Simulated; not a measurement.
# Ga2La, r2SCAN: a self-consistent calculation at fixed positions

Program: an electronic-structure code (development build), plane waves with its own PAW datasets. The cell matches entry 1523111 of the Crystallography Open Database, at 1.007 times its volume per atom.

## Input

Lengths are in Å, energies in eV and positions fractional. Keys for the starting density, mixing and convergence are left out.

```yaml
crystal:
  lattice:
    - [4.32322147, 0.0, 0.0]
    - [-2.16161074, 3.74402206, 0.0]
    - [0.0, 0.0, 4.4254632]
  atoms:
    - { symbol: Ga, position: [0.3333, 0.6667, 0.5] }
    - { symbol: Ga, position: [0.6666, 0.3333, 0.5] }
    - { symbol: La, position: [0.0, 0.0, 0.0] }
kpoints:
  mp_grid: { grid: [5, 5, 4], shift: [0.0, 0.0, 0.0] }
magnetization:
  spin_polarized: false
scf:
  occupations: { method: fermi_dirac }
  lower_state_search: "off"
hamiltonian:
  pseudopotentials: { kind: paw }
  xc: r2scan
basis:
  ecutwfc: 500
```

## Result

- Free energy: -13847.6792 eV per cell, -4615.8931 eV per atom (its zero depends on the PAW datasets)
- Energy extrapolated to zero smearing: -13847.6616 eV per cell
- Valence electrons: 37
- k-points at the start of the run: 27
- Spin: not polarised

Electrons near each atom are the smooth valence density's integral over a sphere (radii in Å: Ga 1.40, La 1.40). The spheres may overlap, only waves up to 11 Å⁻¹ are summed, and the values aren't ionic charges.

| Atom | Electrons |
|---|---|
| Ga 1 | 12.23 |
| Ga 2 | 12.23 |
| La 3 | 8.14 |

Long-wave Fourier components of the smooth valence density, as its integral over the cell times exp(-iG·r), in electrons:

| h k l | d, Å | Re | Im |
|---|---|---|---|
| 0 0 1 | 4.426 | -15.0 | 0.00 |
| 0 1 0 | 3.744 | -4.77 | 0.00 |
| 1 0 0 | 3.744 | -4.78 | 0.00 |
| 1 -1 0 | 3.744 | -4.78 | 0.00 |
| 0 1 1 | 2.858 | 12.5 | 0.00 |
| 0 1 -1 | 2.858 | 12.5 | 0.00 |
| 1 0 1 | 2.858 | 12.5 | 0.00 |
| 1 0 -1 | 2.858 | 12.5 | 0.00 |
| 1 -1 1 | 2.858 | 12.5 | 0.00 |
| 1 -1 -1 | 2.858 | 12.5 | 0.00 |
| 0 0 2 | 2.213 | 16.8 | 0.00 |
| 1 -2 0 | 2.162 | 16.5 | 0.00 |
| 1 1 0 | 2.162 | 16.5 | 0.00 |
| 2 -1 0 | 2.162 | 16.5 | 0.01 |

This state isn't known to be the ground state.
